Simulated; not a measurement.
# Ni2Hg2, PBE: a self-consistent calculation at fixed positions

Program: an electronic-structure code (development build), plane waves with its own PAW datasets. The cell is a slab in vacuum. It was generated, and needn't be a real material.

## Input

Lengths are in Å, energies in eV and positions fractional. Keys for the starting density, mixing and convergence are left out.

```yaml
crystal:
  lattice:
    - [4.132019, 0.0, 0.0]
    - [-0.105663, 5.299077, 0.0]
    - [0.0, 0.0, 15.378933]
  atoms:
    - { symbol: Ni, position: [0.488051, 0.083824, 0.044201] }
    - { symbol: Ni, position: [0.979136, 0.766769, 0.127847] }
    - { symbol: Hg, position: [0.97211, 0.274044, 0.128176] }
    - { symbol: Hg, position: [0.491364, 0.594681, 0.046054] }
kpoints:
  mp_grid: { grid: [4, 4, 1], shift: [0.0, 0.0, 0.0] }
magnetization:
  spin_polarized: false
scf:
  occupations: { method: fermi_dirac }
  lower_state_search: "off"
hamiltonian:
  pseudopotentials: { kind: paw }
  xc: pbe
basis:
  ecutwfc: 420
```

## Result

- Free energy: -39302.6688 eV per cell, -9825.6672 eV per atom (its zero depends on the PAW datasets)
- Energy extrapolated to zero smearing: -39302.5798 eV per cell
- Valence electrons: 76
- k-points at the start of the run: 10
- Spin: not polarised

Electrons near each atom are the smooth valence density's integral over a sphere (radii in Å: Ni 1.38, Hg 1.40). The spheres may overlap, only waves up to 11 Å⁻¹ are summed, and the values aren't ionic charges.

| Atom | Electrons |
|---|---|
| Ni 1 | 17.28 |
| Ni 2 | 17.32 |
| Hg 3 | 18.66 |
| Hg 4 | 18.68 |

Long-wave Fourier components of the smooth valence density, as its integral over the cell times exp(-iG·r), in electrons:

| h k l | d, Å | Re | Im |
|---|---|---|---|
| 0 0 1 | 15.379 | 61.8 | -37.4 |
| 0 0 2 | 7.689 | 28.6 | -54.7 |
| 0 1 0 | 5.299 | -0.78 | 0.77 |
| 0 0 3 | 5.126 | -2.87 | -46.8 |
| 0 1 1 | 5.010 | -0.28 | 1.58 |
| 0 1 -1 | 5.010 | -0.45 | 0.23 |
| 0 1 2 | 4.363 | 1.17 | 1.59 |
| 0 1 -2 | 4.363 | -0.06 | 0.15 |
| 1 0 0 | 4.131 | -0.30 | 2.71 |
| 1 0 1 | 3.990 | -5.43 | -11.7 |
| 1 0 -1 | 3.990 | -11.0 | 14.4 |
| 0 0 4 | 3.845 | -17.2 | -24.9 |
| 0 1 3 | 3.684 | 2.38 | 0.03 |
| 0 1 -3 | 3.684 | 0.25 | 0.02 |

This state isn't known to be the ground state.
